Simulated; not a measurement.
# CeWGa3, PBE: a self-consistent calculation at fixed positions

Program: an electronic-structure code (development build), plane waves with its own PAW datasets. The cell is a known structure type with other elements put in, then strained and with its atoms displaced. It was generated, and needn't be a real material.

## Input

Lengths are in Å, energies in eV and positions fractional. Keys for the starting density, mixing and convergence are left out.

```yaml
crystal:
  lattice:
    - [0.012382, 4.218652, 0.039478]
    - [4.356175, 0.012382, -0.001831]
    - [2.186528, 2.067027, -5.315287]
  atoms:
    - { symbol: Ce, position: [0.137546, 0.125724, 0.718625] }
    - { symbol: W, position: [0.513158, 0.529235, 0.960516] }
    - { symbol: Ga, position: [0.884041, 0.38827, 0.240492] }
    - { symbol: Ga, position: [0.394848, 0.883091, 0.237254] }
    - { symbol: Ga, position: [0.744631, 0.756791, 0.496066] }
kpoints:
  mp_grid: { grid: [5, 5, 4], shift: [0.5, 0.0, 0.5] }
magnetization:
  spin_polarized: false
scf:
  occupations: { method: fermi_dirac }
  lower_state_search: "off"
hamiltonian:
  pseudopotentials: { kind: paw }
  xc: pbe
basis:
  ecutwfc: 420
```

## Result

- Free energy: -28309.2220 eV per cell, -5661.8444 eV per atom (its zero depends on the PAW datasets)
- Energy extrapolated to zero smearing: -28309.1065 eV per cell
- Valence electrons: 65
- k-points at the start of the run: 50
- Spin: not polarised

Electrons near each atom are the smooth valence density's integral over a sphere (radii in Å: Ce 1.40, W 1.40, Ga 1.40). The spheres may overlap, only waves up to 11 Å⁻¹ are summed, and the values aren't ionic charges.

| Atom | Electrons |
|---|---|
| Ce 1 | 9.32 |
| W 2 | 12.51 |
| Ga 3 | 12.27 |
| Ga 4 | 12.26 |
| Ga 5 | 12.41 |

Long-wave Fourier components of the smooth valence density, as its integral over the cell times exp(-iG·r), in electrons:

| h k l | d, Å | Re | Im |
|---|---|---|---|
| 0 0 1 | 5.333 | -0.53 | -11.7 |
| 0 1 1 | 4.034 | -5.69 | -4.99 |
| 0 1 0 | 4.032 | -4.51 | 7.64 |
| 1 0 0 | 3.947 | -6.00 | 6.61 |
| 1 0 1 | 3.898 | -4.32 | -6.35 |
| 1 1 1 | 3.039 | 2.89 | 2.16 |
| 1 -1 0 | 3.022 | 2.72 | 1.54 |
| 0 1 2 | 2.756 | -9.41 | 7.74 |
| 0 1 -1 | 2.753 | -9.83 | -8.09 |
| 1 0 -1 | 2.744 | -10.1 | -8.86 |
| 1 0 2 | 2.694 | -9.65 | 7.48 |
| 0 0 2 | 2.667 | -6.16 | -0.42 |
| 1 1 0 | 2.655 | -5.42 | -21.8 |
| 1 -1 -1 | 2.645 | -4.84 | -21.5 |

This state isn't known to be the ground state.
